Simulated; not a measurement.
# O6Cs2ReTm, PBE: a self-consistent calculation at fixed positions

Program: an electronic-structure code (development build), plane waves with its own PAW datasets. The cell is a known structure type with other elements put in, then strained and with its atoms displaced. It was generated, and needn't be a real material.

## Input

Lengths are in Å, energies in eV and positions fractional. Keys for the starting density, mixing and convergence are left out.

```yaml
crystal:
  lattice:
    - [0.030102, 4.516233, 4.569855]
    - [4.34241, 0.116903, 4.483054]
    - [4.387739, 4.474761, 0.071573]
  atoms:
    - { symbol: O, position: [0.759338, 0.25133, 0.268596], spin: 0.0 }
    - { symbol: O, position: [0.266435, 0.749252, 0.262137], spin: 0.0 }
    - { symbol: O, position: [0.282559, 0.748068, 0.737354], spin: 0.0 }
    - { symbol: O, position: [0.799074, 0.234402, 0.742091], spin: 0.0 }
    - { symbol: O, position: [0.233961, 0.266907, 0.751368], spin: 0.0 }
    - { symbol: O, position: [0.777496, 0.743453, 0.256282], spin: 0.0 }
    - { symbol: Cs, position: [0.252356, 0.262148, 0.245096], spin: 0.0 }
    - { symbol: Cs, position: [0.768913, 0.747129, 0.751862], spin: 0.0 }
    - { symbol: Re, position: [0.982981, 0.998559, 0.003253], spin: 2.0 }
    - { symbol: Tm, position: [0.520561, 0.493343, 0.487081], spin: 2.0 }
kpoints:
  mp_grid: { grid: [4, 4, 4], shift: [0.0, 0.0, 0.0] }
magnetization:
  spin_polarized: true
  magnetic_field: 166.36
scf:
  occupations: { method: fermi_dirac }
hamiltonian:
  pseudopotentials: { kind: paw }
  xc: pbe
basis:
  ecutwfc: 420
```

## Result

- Free energy: -38525.8979 eV per cell, -3852.5898 eV per atom (its zero depends on the PAW datasets)
- Energy extrapolated to zero smearing: -38525.7864 eV per cell
- Valence electrons: 92
- k-points at the start of the run: 36
- Spin: collinear
- Total spin moment of the cell: about 2.0 μB

Electrons near each atom are the smooth valence density's integral over a sphere (radii in Å: O 0.95, Cs 1.40, Re 1.40, Tm 1.40). The spheres may overlap, only waves up to 11 Å⁻¹ are summed, and the values aren't ionic charges. The spin moments are the program's own, from other spheres that don't overlap.

| Atom | Electrons | Spin moment, μB |
|---|---|---|
| O 1 | 5.58 | 0.10 |
| O 2 | 5.51 | 0.22 |
| O 3 | 5.50 | 0.08 |
| O 4 | 5.56 | -0.03 |
| O 5 | 5.47 | 0.20 |
| O 6 | 5.54 | -0.01 |
| Cs 7 | 6.74 | 0.00 |
| Cs 8 | 6.73 | 0.01 |
| Re 9 | 13.07 | -0.23 |
| Tm 10 | 21.09 | 1.83 |

Long-wave Fourier components of the smooth valence density, as its integral over the cell times exp(-iG·r), in electrons:

| h k l | d, Å | Re | Im |
|---|---|---|---|
| 1 1 1 | 5.192 | -7.88 | 1.10 |
| 1 0 0 | 5.144 | -5.38 | 3.36 |
| 0 0 1 | 5.085 | -9.52 | -1.80 |
| 0 1 0 | 5.014 | -8.84 | -0.60 |
| 1 1 0 | 4.489 | 29.2 | -1.65 |
| 1 0 1 | 4.434 | 29.4 | 0.76 |
| 0 1 1 | 4.349 | 29.0 | 2.34 |
| 2 1 1 | 3.212 | 22.4 | 0.49 |
| 1 1 2 | 3.132 | 21.7 | 3.50 |
| 1 0 -1 | 3.130 | 21.1 | -3.40 |
| 1 2 1 | 3.118 | 21.5 | 2.13 |
| 0 1 -1 | 3.100 | 21.4 | -0.99 |
| 1 -1 0 | 3.079 | 21.2 | 1.35 |
| 2 2 1 | 2.724 | -8.20 | 2.86 |

This state isn't known to be the ground state. An open f shell has many self-consistent states, and a run often ends in a higher one.
